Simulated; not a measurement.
# Mn2Sn2Sr2, a composed functional: a self-consistent calculation at fixed positions

Program: an electronic-structure code (development build), plane waves with its own PAW datasets. The cell is strained, with displaced atoms. It was generated, and needn't be a real material.

## Input

Lengths are in Å, energies in eV and positions fractional. Keys for the starting density, mixing and convergence are left out.

```yaml
crystal:
  lattice:
    - [4.739293, 0.032151, 0.092531]
    - [0.032151, 4.733556, 0.1381]
    - [0.153785, 0.22952, 7.461135]
  atoms:
    - { symbol: Mn, position: [0.00638, 0.992471, 0.975968] }
    - { symbol: Mn, position: [0.482027, 0.509331, 0.01355] }
    - { symbol: Sn, position: [0.982783, 0.449892, 0.660028] }
    - { symbol: Sn, position: [0.476362, 0.939419, 0.3524] }
    - { symbol: Sr, position: [0.998599, 0.493095, 0.166837] }
    - { symbol: Sr, position: [0.413957, 0.016574, 0.746868] }
kpoints:
  mp_grid: { grid: [4, 4, 3], shift: [0.5, 0.0, 0.0] }
magnetization:
  spin_polarized: false
scf:
  occupations: { method: fermi_dirac }
  lower_state_search: "off"
hamiltonian:
  pseudopotentials: { kind: paw }
  xc: { exchange: r2scan, correlation: pbesol }
basis:
  ecutwfc: 500
```

## Result

- Free energy: -27025.6117 eV per cell, -4504.2686 eV per atom (its zero depends on the PAW datasets)
- Energy extrapolated to zero smearing: -27025.4352 eV per cell
- Valence electrons: 78
- k-points at the start of the run: 24
- Spin: not polarised

Electrons near each atom are the smooth valence density's integral over a sphere (radii in Å: Mn 1.40, Sn 1.40, Sr 1.40). The spheres may overlap, only waves up to 11 Å⁻¹ are summed, and the values aren't ionic charges.

| Atom | Electrons |
|---|---|
| Mn 1 | 14.21 |
| Mn 2 | 14.15 |
| Sn 3 | 12.14 |
| Sn 4 | 12.08 |
| Sr 5 | 8.30 |
| Sr 6 | 8.25 |

Long-wave Fourier components of the smooth valence density, as its integral over the cell times exp(-iG·r), in electrons:

| h k l | d, Å | Re | Im |
|---|---|---|---|
| 0 0 1 | 7.447 | 17.7 | 2.64 |
| 1 0 0 | 4.736 | 1.14 | -5.94 |
| 0 1 0 | 4.727 | -0.27 | 0.99 |
| 0 1 1 | 4.103 | 2.27 | -0.66 |
| 1 0 1 | 4.070 | 4.92 | 7.21 |
| 1 0 -1 | 3.927 | 2.67 | -10.1 |
| 0 1 -1 | 3.888 | -9.57 | 1.88 |
| 0 0 2 | 3.724 | 7.29 | -3.22 |
| 1 1 0 | 3.365 | -3.59 | -10.0 |
| 1 -1 0 | 3.326 | -4.63 | 1.89 |
| 1 1 1 | 3.151 | 28.8 | 4.73 |
| 1 -1 -1 | 3.053 | 24.2 | -1.60 |
| 1 -1 1 | 3.021 | 30.6 | -0.43 |
| 0 1 2 | 3.013 | -6.80 | 24.8 |

This state isn't known to be the ground state.
